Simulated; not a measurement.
# YbP2Ni2, HSE06: a self-consistent calculation at fixed positions

Program: an electronic-structure code (development build), plane waves with its own PAW datasets. The cell is strained, with displaced atoms. It was generated, and needn't be a real material.

## Input

Lengths are in Å, energies in eV and positions fractional. Keys for the starting density, mixing and convergence are left out.

```yaml
crystal:
  lattice:
    - [0.070249, 3.87717, 0.028449]
    - [3.87533, 0.070249, -0.043193]
    - [2.025326, 1.939107, -4.664724]
  atoms:
    - { symbol: Yb, position: [0.936431, 0.036853, 0.023384] }
    - { symbol: P, position: [0.460863, 0.386275, 0.220701] }
    - { symbol: P, position: [0.617721, 0.545617, 0.755188] }
    - { symbol: Ni, position: [0.699911, 0.185747, 0.569271] }
    - { symbol: Ni, position: [0.205741, 0.717708, 0.48164] }
kpoints:
  mp_grid: { grid: [3, 3, 3], shift: [0, 0, 0] }
magnetization:
  spin_polarized: false
scf:
  occupations: { method: fermi_dirac }
hamiltonian:
  pseudopotentials: { kind: paw }
  xc: hse06
basis:
  ecutwfc: 420
```

## Result

The hybrid ran on the mesh above. Its free energy and density were then corrected to a 5×5×4 mesh, by adding the change that a PBE run showed between the two meshes.

- Free energy: -26984.2013 eV per cell, -5396.8403 eV per atom (its zero depends on the PAW datasets)
- Valence electrons: 70
- k-points at the start of the run: 14
- Spin: not polarised

Electrons near each atom are the smooth valence density's integral over a sphere (radii in Å: Yb 1.40, P 1.39, Ni 1.38). The spheres may overlap, only waves up to 11 Å⁻¹ are summed, and the values aren't ionic charges.

| Atom | Electrons |
|---|---|
| Yb 1 | 22.39 |
| P 2 | 5.06 |
| P 3 | 5.51 |
| Ni 4 | 18.34 |
| Ni 5 | 18.12 |

Long-wave Fourier components of the smooth valence density, as its integral over the cell times exp(-iG·r), in electrons:

| h k l | d, Å | Re | Im |
|---|---|---|---|
| 0 0 1 | 4.656 | -9.64 | 1.99 |
| 0 1 1 | 3.605 | 19.4 | -6.84 |
| 1 0 0 | 3.597 | 12.0 | 8.03 |
| 1 0 1 | 3.558 | 7.38 | 4.03 |
| 0 1 0 | 3.547 | 16.3 | -4.23 |
| 1 1 1 | 2.791 | -5.15 | -10.7 |
| 1 -1 0 | 2.691 | -11.1 | 8.01 |
| 0 1 2 | 2.450 | 3.14 | -6.47 |
| 1 0 -1 | 2.441 | 19.2 | 10.4 |
| 1 0 2 | 2.405 | 27.8 | 1.07 |
| 1 1 2 | 2.399 | 34.4 | 4.18 |
| 0 1 -1 | 2.396 | 6.81 | -5.09 |
| 1 1 0 | 2.388 | 34.6 | 15.8 |
| 1 -1 -1 | 2.357 | 33.2 | 13.3 |

This state isn't known to be the ground state.
